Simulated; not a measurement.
# In2I2Ba2Zn2Se4, r2SCAN: a self-consistent calculation at fixed positions

Program: an electronic-structure code (development build), plane waves with its own PAW datasets. The cell is a stack of two films. It was generated, and needn't be a real material.

## Input

Lengths are in Å, energies in eV and positions fractional. Keys for the starting density, mixing and convergence are left out.

```yaml
crystal:
  lattice:
    - [6.854283, -0.026988, -0.006648]
    - [-0.018465, 4.652499, -0.003227]
    - [-0.011619, -0.008244, 12.067597]
  atoms:
    - { symbol: In, position: [0.192786, 0.82035, 0.363349] }
    - { symbol: In, position: [0.579679, 0.27129, 0.048002] }
    - { symbol: I, position: [0.606982, 0.799074, 0.269387] }
    - { symbol: I, position: [0.137021, 0.316085, 0.142579] }
    - { symbol: Ba, position: [0.876348, 0.472872, 0.850194] }
    - { symbol: Ba, position: [0.377831, 0.440314, 0.611614] }
    - { symbol: Zn, position: [0.834769, 0.925782, 0.631821] }
    - { symbol: Zn, position: [0.388249, 0.940067, 0.830869] }
    - { symbol: Se, position: [0.804304, 0.454838, 0.500833] }
    - { symbol: Se, position: [0.362901, 0.438469, 0.94389] }
    - { symbol: Se, position: [0.092774, 0.933973, 0.715511] }
    - { symbol: Se, position: [0.601217, 0.961815, 0.740311] }
kpoints:
  mp_grid: { grid: [3, 4, 2], shift: [0.5, 0.5, 0.0] }
magnetization:
  spin_polarized: false
scf:
  occupations: { method: fermi_dirac }
  lower_state_search: "off"
hamiltonian:
  pseudopotentials: { kind: paw }
  xc: r2scan
basis:
  ecutwfc: 500
```

## Result

- Free energy: -66775.6938 eV per cell, -5564.6412 eV per atom (its zero depends on the PAW datasets)
- Energy extrapolated to zero smearing: -66775.6892 eV per cell
- Valence electrons: 168
- k-points at the start of the run: 12
- Spin: not polarised

Electrons near each atom are the smooth valence density's integral over a sphere (radii in Å: In 1.40, I 1.40, Ba 1.40, Zn 1.40, Se 1.40). The spheres may overlap, only waves up to 11 Å⁻¹ are summed, and the values aren't ionic charges.

| Atom | Electrons |
|---|---|
| In 1 | 11.23 |
| In 2 | 11.77 |
| I 3 | 15.06 |
| I 4 | 15.09 |
| Ba 5 | 7.37 |
| Ba 6 | 7.35 |
| Zn 7 | 11.97 |
| Zn 8 | 12.24 |
| Se 9 | 14.90 |
| Se 10 | 15.50 |
| Se 11 | 15.52 |
| Se 12 | 16.15 |

Long-wave Fourier components of the smooth valence density, as its integral over the cell times exp(-iG·r), in electrons:

| h k l | d, Å | Re | Im |
|---|---|---|---|
| 0 0 1 | 12.068 | 2.89 | 26.0 |
| 1 0 0 | 6.854 | -15.0 | -1.19 |
| 0 0 2 | 6.034 | -19.8 | -6.78 |
| 1 0 -1 | 5.965 | -16.2 | -20.4 |
| 1 0 1 | 5.955 | -25.0 | -23.4 |
| 0 1 0 | 4.652 | 8.43 | 4.30 |
| 1 0 -2 | 4.533 | -10.0 | 19.2 |
| 1 0 2 | 4.525 | 11.4 | -11.3 |
| 0 1 -1 | 4.343 | -6.35 | -50.7 |
| 0 1 1 | 4.339 | -14.7 | -2.16 |
| 0 0 3 | 4.022 | 6.00 | -6.15 |
| 1 -1 0 | 3.864 | 1.94 | 3.34 |
| 1 1 0 | 3.835 | -7.74 | -0.12 |
| 0 1 -2 | 3.687 | -30.8 | -28.9 |

This state isn't known to be the ground state.
